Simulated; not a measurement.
# Al2N6Ti8, r2SCAN: a self-consistent calculation at fixed positions

Program: an electronic-structure code (development build), plane waves with its own PAW datasets. The cell is strained, with displaced atoms. It was generated, and needn't be a real material.

## Input

Lengths are in Å, energies in eV and positions fractional. Keys for the starting density, mixing and convergence are left out.

```yaml
crystal:
  lattice:
    - [1.511601, 2.626515, -0.022854]
    - [-1.517628, 2.629994, 0.026223]
    - [-0.383882, 0.015215, 23.524977]
  atoms:
    - { symbol: Al, position: [0.340026, 0.362196, 0.25172] }
    - { symbol: Al, position: [0.67466, 0.687417, 0.744505] }
    - { symbol: "N", position: [0.046641, 0.965237, 0.999872] }
    - { symbol: "N", position: [0.998725, 0.989089, 0.492272] }
    - { symbol: Ti, position: [0.928816, 0.966927, 0.153646] }
    - { symbol: Ti, position: [0.894284, 0.940592, 0.663141] }
    - { symbol: Ti, position: [0.972108, 0.03606, 0.339131] }
    - { symbol: Ti, position: [0.977569, 0.96562, 0.847589] }
    - { symbol: Ti, position: [0.348014, 0.368688, 0.046742] }
    - { symbol: Ti, position: [0.641251, 0.674011, 0.560776] }
    - { symbol: Ti, position: [0.224598, 0.387718, 0.447685] }
    - { symbol: Ti, position: [0.618545, 0.731159, 0.944553] }
    - { symbol: "N", position: [0.752285, 0.657464, 0.102175] }
    - { symbol: "N", position: [0.301177, 0.394968, 0.604625] }
    - { symbol: "N", position: [0.641667, 0.688472, 0.386809] }
    - { symbol: "N", position: [0.310029, 0.414957, 0.897923] }
kpoints:
  mp_grid: { grid: [7, 7, 1], shift: [0.5, 0.5, 0.0] }
magnetization:
  spin_polarized: false
scf:
  occupations: { method: fermi_dirac }
  lower_state_search: "off"
hamiltonian:
  pseudopotentials: { kind: paw }
  xc: r2scan
basis:
  ecutwfc: 500
```

## Result

- Free energy: -23446.1371 eV per cell, -1465.3836 eV per atom (its zero depends on the PAW datasets)
- Energy extrapolated to zero smearing: -23446.0307 eV per cell
- Valence electrons: 132
- k-points at the start of the run: 25
- Spin: not polarised

Electrons near each atom are the smooth valence density's integral over a sphere (radii in Å: Al 1.40, N 1.02, Ti 1.40). The spheres may overlap, only waves up to 11 Å⁻¹ are summed, and the values aren't ionic charges.

| Atom | Electrons |
|---|---|
| Al 1 | 2.21 |
| Al 2 | 2.30 |
| N 3 | 5.12 |
| N 4 | 5.03 |
| Ti 5 | 11.49 |
| Ti 6 | 11.34 |
| Ti 7 | 11.35 |
| Ti 8 | 11.39 |
| Ti 9 | 11.68 |
| Ti 10 | 11.49 |
| Ti 11 | 11.60 |
| Ti 12 | 11.72 |
| N 13 | 5.11 |
| N 14 | 5.11 |
| N 15 | 5.01 |
| N 16 | 5.17 |

Long-wave Fourier components of the smooth valence density, as the integral over the cell of the density times exp(-iG·r), in electrons:

| h k l | d, Å | Re | Im |
|---|---|---|---|
| 0 0 1 | 23.516 | 1.53 | 0.80 |
| 0 0 2 | 11.758 | 26.5 | 0.74 |
| 0 0 3 | 7.839 | 4.04 | 1.34 |
| 0 0 4 | 5.879 | -22.1 | 1.13 |
| 0 0 5 | 4.703 | -2.68 | -0.33 |
| 0 0 6 | 3.919 | 12.3 | -0.34 |
| 0 0 7 | 3.359 | 4.72 | -5.39 |
| 0 0 8 | 2.939 | -12.4 | 2.91 |
| 1 1 0 | 2.628 | 8.57 | 12.5 |
| 0 1 0 | 2.626 | 9.82 | 9.93 |
| 1 0 0 | 2.621 | 13.9 | 5.41 |
| 0 1 1 | 2.619 | -2.89 | 1.75 |
| 1 0 -1 | 2.613 | -1.59 | 2.81 |
| 0 0 9 | 2.613 | 3.16 | -9.45 |

This state isn't known to be the ground state.
